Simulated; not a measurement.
# Mg6Ce2, PBE: a self-consistent calculation at fixed positions

Program: an electronic-structure code (development build), plane waves with its own PAW datasets. The cell is strained, with displaced atoms. It was generated, and needn't be a real material.

## Input

Lengths are in Å, energies in eV and positions fractional. Keys for the starting density, mixing and convergence are left out.

```yaml
crystal:
  lattice:
    - [-3.668157, 7.238002, 3.64834]
    - [3.769187, 0.04804, 3.65329]
    - [3.815022, 3.691331, 0.002205]
  atoms:
    - { symbol: Mg, position: [0.124995, 0.434159, 0.277714] }
    - { symbol: Mg, position: [0.635868, 0.817307, 0.281381] }
    - { symbol: Mg, position: [0.362831, 0.085431, 0.81163] }
    - { symbol: Mg, position: [0.860502, 0.599888, 0.772752] }
    - { symbol: Mg, position: [0.267473, 0.80083, 0.482445] }
    - { symbol: Mg, position: [0.750359, 0.181027, 0.543092] }
    - { symbol: Ce, position: [0.995503, 0.997691, 0.970658] }
    - { symbol: Ce, position: [0.523178, 0.436778, 0.014914] }
kpoints:
  mp_grid: { grid: [2, 4, 4], shift: [0.5, 0.5, 0.0] }
magnetization:
  spin_polarized: false
scf:
  occupations: { method: fermi_dirac }
  lower_state_search: "off"
hamiltonian:
  pseudopotentials: { kind: paw }
  xc: pbe
basis:
  ecutwfc: 420
```

## Result

- Free energy: -24693.3739 eV per cell, -3086.6717 eV per atom (its zero depends on the PAW datasets)
- Energy extrapolated to zero smearing: -24693.0852 eV per cell
- Valence electrons: 84
- k-points at the start of the run: 16
- Spin: not polarised

Electrons near each atom are the smooth valence density's integral over a sphere (radii in Å: Mg 1.40, Ce 1.40). The spheres may overlap, only waves up to 11 Å⁻¹ are summed, and the values aren't ionic charges.

| Atom | Electrons |
|---|---|
| Mg 1 | 8.97 |
| Mg 2 | 9.01 |
| Mg 3 | 8.96 |
| Mg 4 | 9.02 |
| Mg 5 | 8.87 |
| Mg 6 | 8.90 |
| Ce 7 | 9.40 |
| Ce 8 | 9.40 |

Long-wave Fourier components of the smooth valence density, as its integral over the cell times exp(-iG·r), in electrons:

| h k l | d, Å | Re | Im |
|---|---|---|---|
| 1 0 0 | 8.434 | -0.54 | 2.43 |
| 0 1 1 | 4.549 | 2.78 | 1.58 |
| 1 0 1 | 4.437 | -3.56 | 1.84 |
| 0 1 0 | 4.406 | 2.91 | 2.40 |
| 1 1 1 | 4.294 | 2.11 | 2.89 |
| 0 0 1 | 4.290 | -0.53 | 1.56 |
| 1 -1 0 | 4.221 | -3.71 | -3.03 |
| 2 0 0 | 4.217 | -6.08 | 0.00 |
| 1 -1 -1 | 3.766 | -2.39 | -8.87 |
| 1 1 0 | 3.651 | -3.49 | -2.04 |
| 2 0 1 | 3.642 | -3.62 | 1.57 |
| 1 0 -1 | 3.411 | 2.59 | -1.80 |
| 2 1 1 | 3.366 | 7.11 | -1.85 |
| 2 -1 0 | 3.355 | -6.23 | 9.65 |

This state isn't known to be the ground state.
